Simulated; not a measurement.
# ThB6, a composed functional: a self-consistent calculation at fixed positions

Program: an electronic-structure code (development build), plane waves with its own PAW datasets. The cell is disordered. It was generated, and needn't be a real material.

## Input

Lengths are in Å, energies in eV and positions fractional. Keys for the starting density, mixing and convergence are left out.

```yaml
crystal:
  lattice:
    - [4.241876, -0.500297, 0.626895]
    - [-0.077998, 4.375704, 0.796376]
    - [-0.143404, 0.205265, 4.327907]
  atoms:
    - { symbol: Th, position: [0.603404, 0.401032, 0.641448] }
    - { symbol: B, position: [0.384595, 0.681307, 0.106515] }
    - { symbol: B, position: [0.260237, 0.205504, 0.223269] }
    - { symbol: B, position: [0.611707, 0.981296, 0.280217] }
    - { symbol: B, position: [0.975319, 0.490599, 0.080511] }
    - { symbol: B, position: [0.800529, 0.861394, 0.915274] }
    - { symbol: B, position: [0.220413, 0.862428, 0.726062] }
kpoints:
  mp_grid: { grid: [4, 4, 4], shift: [0.0, 0.5, 0.5] }
magnetization:
  spin_polarized: false
scf:
  occupations: { method: methfessel_paxton, width: 0.0365 }
  lower_state_search: "off"
hamiltonian:
  pseudopotentials: { kind: paw }
  xc: { exchange: pbe, correlation: lda }
basis:
  ecutwfc: 420
```

## Result

- Free energy: -14293.1107 eV per cell, -2041.8730 eV per atom (its zero depends on the PAW datasets)
- Energy extrapolated to zero smearing: -14293.1107 eV per cell
- Valence electrons: 30
- k-points at the start of the run: 32
- Spin: not polarised

Electrons near each atom are the smooth valence density's integral over a sphere (radii in Å: Th 1.40, B 1.15). The spheres may overlap, only waves up to 11 Å⁻¹ are summed, and the values aren't ionic charges.

| Atom | Electrons |
|---|---|
| Th 1 | 8.77 |
| B 2 | 3.00 |
| B 3 | 2.71 |
| B 4 | 2.86 |
| B 5 | 2.87 |
| B 6 | 2.93 |
| B 7 | 2.70 |

Long-wave Fourier components of the smooth valence density, as its integral over the cell times exp(-iG·r), in electrons:

| h k l | d, Å | Re | Im |
|---|---|---|---|
| 0 1 0 | 4.295 | -3.05 | -0.76 |
| 1 0 0 | 4.254 | -5.54 | 2.28 |
| 0 0 1 | 4.184 | 0.65 | 1.86 |
| 0 1 1 | 3.437 | 0.90 | 1.16 |
| 1 -1 0 | 3.247 | 0.27 | -2.93 |
| 1 0 1 | 3.207 | 0.92 | -2.19 |
| 1 1 0 | 2.838 | 1.49 | 0.04 |
| 1 0 -1 | 2.800 | 4.32 | -0.31 |
| 0 1 -1 | 2.692 | 0.76 | 3.53 |
| 1 1 1 | 2.679 | -2.55 | 5.10 |
| 1 -1 -1 | 2.668 | -4.38 | 1.71 |
| 1 -1 1 | 2.473 | 2.83 | 3.18 |
| 0 2 0 | 2.147 | 0.56 | 1.91 |
| 0 2 1 | 2.129 | -2.67 | -0.66 |

This state isn't known to be the ground state.
